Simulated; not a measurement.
# O10Pb4H2, PBE: a self-consistent calculation at fixed positions

Program: an electronic-structure code (development build), plane waves with its own PAW datasets. The cell is a known structure type with other elements put in, then strained and with its atoms displaced. It was generated, and needn't be a real material.

## Input

Lengths are in Å, energies in eV and positions fractional. Keys for the starting density, mixing and convergence are left out.

```yaml
crystal:
  lattice:
    - [-0.095778, 5.59941, 0.082066]
    - [6.75237, -2.918548, -0.010703]
    - [2.88113, -0.144904, -6.294913]
  atoms:
    - { symbol: O, position: [0.103319, 0.714435, 0.78532] }
    - { symbol: O, position: [0.356555, 0.271482, 0.224026] }
    - { symbol: O, position: [0.901059, 0.296378, 0.22796] }
    - { symbol: O, position: [0.610898, 0.705377, 0.769875] }
    - { symbol: Pb, position: [0.137145, 0.276963, 0.890256] }
    - { symbol: Pb, position: [0.843744, 0.709581, 0.130286] }
    - { symbol: Pb, position: [0.517818, 0.039606, 0.743712] }
    - { symbol: Pb, position: [0.481635, 0.969412, 0.260868] }
    - { symbol: H, position: [0.843821, 0.664282, 0.658782] }
    - { symbol: H, position: [0.15043, 0.3335, 0.332415] }
    - { symbol: O, position: [0.248828, 0.989082, 0.009634] }
    - { symbol: O, position: [0.744814, 0.014436, 0.980507] }
    - { symbol: O, position: [0.083431, 0.166969, 0.599835] }
    - { symbol: O, position: [0.911577, 0.813834, 0.423705] }
    - { symbol: O, position: [0.712961, 0.42662, 0.706126] }
    - { symbol: O, position: [0.287173, 0.591956, 0.292951] }
kpoints:
  mp_grid: { grid: [4, 3, 3], shift: [0.0, 0.0, 0.0] }
magnetization:
  spin_polarized: false
scf:
  occupations: { method: fermi_dirac }
  lower_state_search: "off"
hamiltonian:
  pseudopotentials: { kind: paw }
  xc: pbe
basis:
  ecutwfc: 420
```

## Result

- Free energy: -53303.8917 eV per cell, -3331.4932 eV per atom (its zero depends on the PAW datasets)
- Energy extrapolated to zero smearing: -53303.5795 eV per cell
- Valence electrons: 118
- k-points at the start of the run: 19
- Spin: not polarised

Electrons near each atom are the smooth valence density's integral over a sphere (radii in Å: O 0.95, Pb 1.40, H 0.66). The spheres may overlap, only waves up to 11 Å⁻¹ are summed, and the values aren't ionic charges.

| Atom | Electrons |
|---|---|
| O 1 | 5.29 |
| O 2 | 5.32 |
| O 3 | 5.33 |
| O 4 | 5.27 |
| Pb 5 | 11.80 |
| Pb 6 | 11.75 |
| Pb 7 | 11.95 |
| Pb 8 | 11.86 |
| H 9 | 0.47 |
| H 10 | 0.43 |
| O 11 | 5.70 |
| O 12 | 5.73 |
| O 13 | 5.30 |
| O 14 | 5.32 |
| O 15 | 5.33 |
| O 16 | 5.32 |

Long-wave Fourier components of the smooth valence density, as its integral over the cell times exp(-iG·r), in electrons:

| h k l | d, Å | Re | Im |
|---|---|---|---|
| 0 0 1 | 6.306 | 17.0 | -0.12 |
| 0 1 0 | 6.108 | 18.0 | -0.17 |
| 0 1 1 | 5.718 | 12.5 | -0.82 |
| 1 -1 0 | 5.125 | -0.90 | -0.90 |
| 1 0 0 | 5.050 | 0.39 | -0.04 |
| 1 -1 -1 | 4.434 | 2.79 | 0.53 |
| 1 0 1 | 4.250 | 1.01 | -1.35 |
| 0 1 -1 | 3.693 | -0.99 | -2.35 |
| 1 0 -1 | 3.692 | 4.01 | -0.75 |
| 1 -1 1 | 3.637 | 1.61 | 1.41 |
| 1 -2 -1 | 3.493 | -0.15 | 1.03 |
| 0 1 2 | 3.437 | 7.16 | 0.43 |
| 1 1 1 | 3.357 | -1.08 | 1.75 |
| 0 2 1 | 3.340 | 6.40 | 0.94 |

This state isn't known to be the ground state.
